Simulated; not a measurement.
# Sn2Mn4, PBE: a self-consistent calculation at fixed positions

Program: an electronic-structure code (development build), plane waves with its own PAW datasets. The cell matches entry 1523342 of the Crystallography Open Database, at 0.984 times its volume per atom.

## Input

Lengths are in Å, energies in eV and positions fractional. Keys for the starting density, mixing and convergence are left out.

```yaml
crystal:
  lattice:
    - [4.380131, 0.0, 0.0]
    - [-2.190066, 3.793309, 0.0]
    - [0.0, 0.0, 5.499034]
  atoms:
    - { symbol: Sn, position: [0.3333, 0.6667, 0.25] }
    - { symbol: Sn, position: [0.6666, 0.3333, 0.75] }
    - { symbol: Mn, position: [0.3333, 0.6667, 0.75] }
    - { symbol: Mn, position: [0.6666, 0.3333, 0.25] }
    - { symbol: Mn, position: [0.0, 0.0, 0.0] }
    - { symbol: Mn, position: [0.0, 0.0, 0.5] }
kpoints:
  mp_grid: { grid: [5, 5, 4], shift: [0.0, 0.0, 0.5] }
magnetization:
  spin_polarized: false
scf:
  occupations: { method: fermi_dirac }
  lower_state_search: "off"
hamiltonian:
  pseudopotentials: { kind: paw }
  xc: pbe
basis:
  ecutwfc: 420
```

## Result

- Free energy: -27640.1183 eV per cell, -4606.6864 eV per atom (its zero depends on the PAW datasets)
- Energy extrapolated to zero smearing: -27639.8082 eV per cell
- Valence electrons: 88
- k-points at the start of the run: 18
- Spin: not polarised

Electrons near each atom are the smooth valence density's integral over a sphere (radii in Å: Sn 1.40, Mn 1.40). The spheres may overlap, only waves up to 11 Å⁻¹ are summed, and the values aren't ionic charges.

| Atom | Electrons |
|---|---|
| Sn 1 | 12.57 |
| Sn 2 | 12.57 |
| Mn 3 | 14.69 |
| Mn 4 | 14.69 |
| Mn 5 | 14.40 |
| Mn 6 | 14.40 |

Long-wave Fourier components of the smooth valence density, as its integral over the cell times exp(-iG·r), in electrons:

| h k l | d, Å | Re | Im |
|---|---|---|---|
| 0 1 0 | 3.793 | 2.06 | 0.00 |
| 1 0 0 | 3.793 | 2.05 | -0.01 |
| 1 -1 0 | 3.793 | 2.05 | -0.01 |
| 0 1 1 | 3.123 | -3.92 | 0.00 |
| 0 1 -1 | 3.123 | 3.92 | 0.00 |
| 1 0 1 | 3.123 | 3.92 | 0.00 |
| 1 0 -1 | 3.123 | -3.92 | 0.00 |
| 1 -1 1 | 3.123 | -3.92 | 0.00 |
| 1 -1 -1 | 3.123 | 3.92 | 0.00 |
| 0 0 2 | 2.749 | -15.2 | 0.00 |
| 0 1 2 | 2.226 | 30.8 | 0.00 |
| 0 1 -2 | 2.226 | 30.8 | 0.00 |
| 1 0 2 | 2.226 | 30.8 | 0.00 |
| 1 0 -2 | 2.226 | 30.8 | 0.00 |

This state isn't known to be the ground state.
